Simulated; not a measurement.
# Lu4Au2P4O2, a composed functional: a self-consistent calculation at fixed positions

Program: an electronic-structure code (development build), plane waves with its own PAW datasets. The cell is a known structure type with other elements put in, at an estimated volume. It was generated, and needn't be a real material.

## Input

Lengths are in Å, energies in eV and positions fractional. Keys for the starting density, mixing and convergence are left out.

```yaml
crystal:
  lattice:
    - [0.0, 4.126577, 0.0]
    - [7.338176, -2.063289, 0.0]
    - [-0.994665, 2.063289, -7.328308]
  atoms:
    - { symbol: Lu, position: [0.13209, 0.95247, 0.68829] }
    - { symbol: Lu, position: [0.86791, 0.04753, 0.31171] }
    - { symbol: Lu, position: [0.17322, 0.61468, 0.26824] }
    - { symbol: Lu, position: [0.82678, 0.38532, 0.73176] }
    - { symbol: Au, position: [0.4117, 0.69816, 0.87476] }
    - { symbol: Au, position: [0.5883, 0.30184, 0.12524] }
    - { symbol: P, position: [0.1487, 0.2689, 0.9715] }
    - { symbol: P, position: [0.8513, 0.7311, 0.0285] }
    - { symbol: P, position: [0.5495, 0.646, 0.547] }
    - { symbol: P, position: [0.4505, 0.354, 0.453] }
    - { symbol: O, position: [0.277, 0.9241, 0.3701] }
    - { symbol: O, position: [0.723, 0.0759, 0.6299] }
kpoints:
  mp_grid: { grid: [5, 3, 3], shift: [0.0, 0.0, 0.5] }
magnetization:
  spin_polarized: false
scf:
  occupations: { method: fermi_dirac }
  lower_state_search: "off"
hamiltonian:
  pseudopotentials: { kind: paw }
  xc: { exchange: { rpbe: 0.17, slater: 0.83 }, correlation: pbe }
basis:
  ecutwfc: 420
```

## Result

- Free energy: -87537.0207 eV per cell, -7294.7517 eV per atom (its zero depends on the PAW datasets)
- Energy extrapolated to zero smearing: -87536.9953 eV per cell
- Valence electrons: 170
- k-points at the start of the run: 23
- Spin: not polarised

Electrons near each atom are the smooth valence density's integral over a sphere (radii in Å: Lu 1.40, Au 1.40, P 1.39, O 0.95). The spheres may overlap, only waves up to 11 Å⁻¹ are summed, and the values aren't ionic charges.

| Atom | Electrons |
|---|---|
| Lu 1 | 22.82 |
| Lu 2 | 22.82 |
| Lu 3 | 22.85 |
| Lu 4 | 22.85 |
| Au 5 | 18.14 |
| Au 6 | 18.14 |
| P 7 | 4.74 |
| P 8 | 4.74 |
| P 9 | 4.75 |
| P 10 | 4.75 |
| O 11 | 5.60 |
| O 12 | 5.60 |

Long-wave Fourier components of the smooth valence density, as its integral over the cell times exp(-iG·r), in electrons:

| h k l | d, Å | Re | Im |
|---|---|---|---|
| 0 0 1 | 7.328 | -5.73 | 0.00 |
| 0 1 0 | 7.271 | 2.40 | 0.00 |
| 0 1 -1 | 5.548 | -21.0 | 0.00 |
| 0 1 1 | 4.846 | -23.4 | 0.00 |
| 1 0 0 | 3.868 | 16.9 | 0.00 |
| 1 -1 1 | 3.868 | 16.9 | 0.00 |
| 1 0 1 | 3.797 | -23.7 | 0.00 |
| 1 -1 0 | 3.797 | -23.7 | 0.00 |
| 0 0 2 | 3.664 | -55.8 | 0.00 |
| 0 2 0 | 3.636 | 14.3 | 0.00 |
| 0 1 -2 | 3.465 | 21.9 | 0.00 |
| 0 2 -1 | 3.447 | 4.01 | 0.00 |
| 1 0 -1 | 3.138 | -14.4 | 0.00 |
| 1 -1 2 | 3.138 | -14.4 | 0.00 |

This state isn't known to be the ground state.
